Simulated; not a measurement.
# Mo6Se8Tb, r2SCAN +U: a self-consistent calculation at fixed positions

Program: an electronic-structure code (development build), plane waves with its own PAW datasets. The cell is a known structure type with other elements put in, then strained and with its atoms displaced. It was generated, and needn't be a real material.

## Input

Lengths are in Å, energies in eV and positions fractional. Keys for the starting density, mixing and convergence are left out.

```yaml
crystal:
  lattice:
    - [6.888463, -0.136623, 0.001108]
    - [-0.048706, 6.787166, -0.016586]
    - [0.222815, 0.064065, 6.842736]
  symmetry: { detect: false, time_reversal: true }
  atoms:
    - { symbol: Mo, position: [0.549521, 0.223504, 0.429216] }
    - { symbol: Mo, position: [0.431931, 0.783791, 0.59289] }
    - { symbol: Se, position: [0.749417, 0.364949, 0.127585] }
    - { symbol: Se, position: [0.264295, 0.630258, 0.856383] }
    - { symbol: Se, position: [0.123751, 0.750067, 0.368036] }
    - { symbol: Se, position: [0.867604, 0.269436, 0.62924] }
    - { symbol: Se, position: [0.362313, 0.115975, 0.739711] }
    - { symbol: Se, position: [0.61705, 0.871546, 0.239596] }
    - { symbol: Se, position: [0.239411, 0.229325, 0.250945] }
    - { symbol: Se, position: [0.77934, 0.765388, 0.752893] }
    - { symbol: Mo, position: [0.423934, 0.548031, 0.232518] }
    - { symbol: Mo, position: [0.569621, 0.437531, 0.758966] }
    - { symbol: Tb, position: [0.995767, 0.001347, 0.999502] }
    - { symbol: Mo, position: [0.203773, 0.42069, 0.56087] }
    - { symbol: Mo, position: [0.762496, 0.572861, 0.450495] }
kpoints:
  mp_grid: { grid: [3, 3, 3], shift: [0.5, 0.5, 0.0] }
magnetization:
  spin_polarized: false
scf:
  occupations: { method: fermi_dirac, width: 0.0681 }
hamiltonian:
  pseudopotentials: { kind: paw }
  xc: r2scan
  hubbard:
    projectors: all-electron-ortho-atomic
    sites: [{ species: Tb, l: f, u_eff: 6.31 }]
basis:
  ecutwfc: 500
```

## Result

- Free energy: -83592.0273 eV per cell, -5572.8018 eV per atom (its zero depends on the PAW datasets)
- Energy extrapolated to zero smearing: -83591.9783 eV per cell
- Valence electrons: 231
- k-points at the start of the run: 14
- Spin: not polarised

Electrons near each atom are the smooth valence density's integral over a sphere (radii in Å: Mo 1.40, Se 1.40, Tb 1.40). The spheres may overlap, only waves up to 11 Å⁻¹ are summed, and the values aren't ionic charges.

| Atom | Electrons |
|---|---|
| Mo 1 | 12.81 |
| Mo 2 | 12.78 |
| Se 3 | 15.16 |
| Se 4 | 15.38 |
| Se 5 | 15.13 |
| Se 6 | 15.33 |
| Se 7 | 15.31 |
| Se 8 | 15.17 |
| Se 9 | 15.35 |
| Se 10 | 15.27 |
| Mo 11 | 12.71 |
| Mo 12 | 12.82 |
| Tb 13 | 16.53 |
| Mo 14 | 12.77 |
| Mo 15 | 12.82 |

Eigenvalues of the Hubbard occupation matrices (for one spin):

- Tb 13 4f: 0.01 0.01 0.06 1.00 1.00 1.00 1.00

Long-wave Fourier components of the smooth valence density, as its integral over the cell times exp(-iG·r), in electrons:

| h k l | d, Å | Re | Im |
|---|---|---|---|
| 1 0 0 | 6.884 | -21.7 | -1.78 |
| 0 0 1 | 6.843 | -26.3 | 3.18 |
| 0 1 0 | 6.785 | -20.7 | -1.03 |
| 1 0 1 | 4.934 | 13.9 | 3.56 |
| 1 -1 0 | 4.899 | 12.3 | -3.01 |
| 0 1 1 | 4.836 | 13.8 | 0.25 |
| 0 1 -1 | 4.800 | 20.3 | 3.30 |
| 1 0 -1 | 4.776 | 13.5 | 1.28 |
| 1 1 0 | 4.768 | 13.0 | -2.72 |
| 1 -1 1 | 4.018 | 19.3 | 2.55 |
| 1 1 1 | 3.964 | 26.5 | 1.42 |
| 1 -1 -1 | 3.950 | 19.6 | 6.63 |
| 1 1 -1 | 3.861 | 20.9 | 0.41 |
| 2 0 0 | 3.442 | -27.7 | 3.74 |

This state isn't known to be the ground state.
